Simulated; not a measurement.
# Sr2Tl4, a composed functional: a self-consistent calculation at fixed positions

Program: an electronic-structure code (development build), plane waves with its own PAW datasets. The cell is a known structure type with other elements put in, then strained and with its atoms displaced. It was generated, and needn't be a real material.

## Input

Lengths are in Å, energies in eV and positions fractional. Keys for the starting density, mixing and convergence are left out.

```yaml
crystal:
  lattice:
    - [-0.057841, 0.083765, 5.942179]
    - [3.825476, -3.738937, 2.879299]
    - [3.905643, 3.761265, -2.954285]
  atoms:
    - { symbol: Sr, position: [0.241838, 0.015339, 0.979879] }
    - { symbol: Sr, position: [0.743097, 0.021342, 0.000745] }
    - { symbol: Tl, position: [0.699376, 0.462238, 0.839267] }
    - { symbol: Tl, position: [0.168629, 0.169214, 0.505229] }
    - { symbol: Tl, position: [0.368533, 0.497189, 0.239089] }
    - { symbol: Tl, position: [0.860093, 0.819517, 0.508522] }
kpoints:
  mp_grid: { grid: [4, 4, 4], shift: [0.5, 0.5, 0.0] }
magnetization:
  spin_polarized: false
scf:
  occupations: { method: gaussian, width: 0.02 }
  lower_state_search: "off"
hamiltonian:
  pseudopotentials: { kind: paw }
  xc: { exchange: r2scan, correlation: pbe }
basis:
  ecutwfc: 500
```

## Result

- Free energy: -52934.7033 eV per cell, -8822.4505 eV per atom (its zero depends on the PAW datasets)
- Energy extrapolated to zero smearing: -52934.7029 eV per cell
- Valence electrons: 72
- k-points at the start of the run: 32
- Spin: not polarised

Electrons near each atom are the smooth valence density's integral over a sphere (radii in Å: Sr 1.40, Tl 1.40). The spheres may overlap, only waves up to 11 Å⁻¹ are summed, and the values aren't ionic charges.

| Atom | Electrons |
|---|---|
| Sr 1 | 8.26 |
| Sr 2 | 8.25 |
| Tl 3 | 11.35 |
| Tl 4 | 11.34 |
| Tl 5 | 11.27 |
| Tl 6 | 11.30 |

Long-wave Fourier components of the smooth valence density, as its integral over the cell times exp(-iG·r), in electrons:

| h k l | d, Å | Re | Im |
|---|---|---|---|
| 0 0 1 | 5.430 | 0.27 | 0.24 |
| 0 1 0 | 5.396 | 3.76 | -4.05 |
| 1 0 -1 | 4.755 | 1.23 | 0.98 |
| 1 0 0 | 4.742 | 1.45 | 1.12 |
| 1 1 0 | 4.666 | 2.65 | -0.53 |
| 1 1 -1 | 4.612 | -2.16 | -1.83 |
| 0 1 1 | 3.865 | 0.22 | -0.17 |
| 0 1 -1 | 3.791 | -2.73 | -5.26 |
| 1 -1 -1 | 3.013 | -24.7 | 2.09 |
| 1 -1 0 | 2.992 | 18.7 | -3.58 |
| 1 0 -2 | 2.990 | 18.5 | 3.56 |
| 1 0 1 | 2.981 | -19.1 | 7.09 |
| 1 1 1 | 2.979 | 19.4 | -4.88 |
| 2 1 -1 | 2.970 | 18.4 | -1.39 |

This state isn't known to be the ground state.
